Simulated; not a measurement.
# Ba4Si4N8, PBE: a self-consistent calculation at fixed positions

Program: an electronic-structure code (development build), plane waves with its own PAW datasets. The cell is a slab in vacuum. It was generated, and needn't be a real material.

## Input

Lengths are in Å, energies in eV and positions fractional. Keys for the starting density, mixing and convergence are left out.

```yaml
crystal:
  lattice:
    - [5.505479, 0.0, 0.0]
    - [-2.631087, -9.869763, 0.0]
    - [0.0, 0.0, 15.053765]
  atoms:
    - { symbol: Ba, position: [0.483915, 0.707615, 0.178279] }
    - { symbol: Ba, position: [0.288353, 0.258776, 0.13879] }
    - { symbol: Ba, position: [0.715615, 0.048376, 0.019209] }
    - { symbol: Ba, position: [0.892219, 0.463098, 0.07211] }
    - { symbol: Si, position: [0.075059, 0.803526, 0.02538] }
    - { symbol: Si, position: [0.669536, 0.071772, 0.229675] }
    - { symbol: Si, position: [0.114459, 0.927862, 0.176537] }
    - { symbol: Si, position: [0.809655, 0.325836, 0.264357] }
    - { symbol: "N", position: [0.470561, 0.530618, 0.049153] }
    - { symbol: "N", position: [0.164887, 0.989738, 0.064489] }
    - { symbol: "N", position: [0.781798, 0.223771, 0.176217] }
    - { symbol: "N", position: [0.026439, 0.754014, 0.133695] }
    - { symbol: "N", position: [0.611588, 0.423085, 0.263115] }
    - { symbol: "N", position: [0.333016, 0.950201, 0.244475] }
    - { symbol: "N", position: [0.864323, 0.964511, 0.236939] }
    - { symbol: "N", position: [0.079227, 0.402579, 0.274515] }
kpoints:
  mp_grid: { grid: [4, 2, 1], shift: [0.0, 0.5, 0.0] }
magnetization:
  spin_polarized: false
scf:
  occupations: { method: fermi_dirac }
  lower_state_search: "off"
hamiltonian:
  pseudopotentials: { kind: paw }
  xc: pbe
basis:
  ecutwfc: 420
```

## Result

- Free energy: -29412.1614 eV per cell, -1838.2601 eV per atom (its zero depends on the PAW datasets)
- Energy extrapolated to zero smearing: -29412.0021 eV per cell
- Valence electrons: 96
- k-points at the start of the run: 4
- Spin: not polarised

Electrons near each atom are the smooth valence density's integral over a sphere (radii in Å: Ba 1.40, Si 1.40, N 1.02). The spheres may overlap, only waves up to 11 Å⁻¹ are summed, and the values aren't ionic charges.

| Atom | Electrons |
|---|---|
| Ba 1 | 7.37 |
| Ba 2 | 7.42 |
| Ba 3 | 7.35 |
| Ba 4 | 7.40 |
| Si 5 | 4.01 |
| Si 6 | 4.61 |
| Si 7 | 5.91 |
| Si 8 | 6.30 |
| N 9 | 4.45 |
| N 10 | 4.93 |
| N 11 | 5.17 |
| N 12 | 5.03 |
| N 13 | 4.70 |
| N 14 | 5.02 |
| N 15 | 4.98 |
| N 16 | 4.88 |

Long-wave Fourier components of the smooth valence density, as its integral over the cell times exp(-iG·r), in electrons:

| h k l | d, Å | Re | Im |
|---|---|---|---|
| 0 0 1 | 15.054 | 47.6 | -64.1 |
| 0 1 0 | 9.870 | 4.53 | -5.60 |
| 0 1 1 | 8.254 | -1.69 | -0.69 |
| 0 1 -1 | 8.254 | 9.55 | 2.69 |
| 0 0 2 | 7.527 | -13.6 | -40.3 |
| 0 1 2 | 5.985 | 0.86 | 2.85 |
| 0 1 -2 | 5.985 | -1.80 | 6.62 |
| 1 0 0 | 5.320 | 3.91 | 3.82 |
| 1 -1 0 | 5.286 | -3.61 | -1.49 |
| 0 0 3 | 5.018 | -7.17 | 0.71 |
| 1 0 1 | 5.016 | 4.70 | -0.82 |
| 1 0 -1 | 5.016 | 1.44 | 2.57 |
| 1 -1 1 | 4.987 | -0.05 | -0.15 |
| 1 -1 -1 | 4.987 | 0.91 | -5.58 |

This state isn't known to be the ground state.
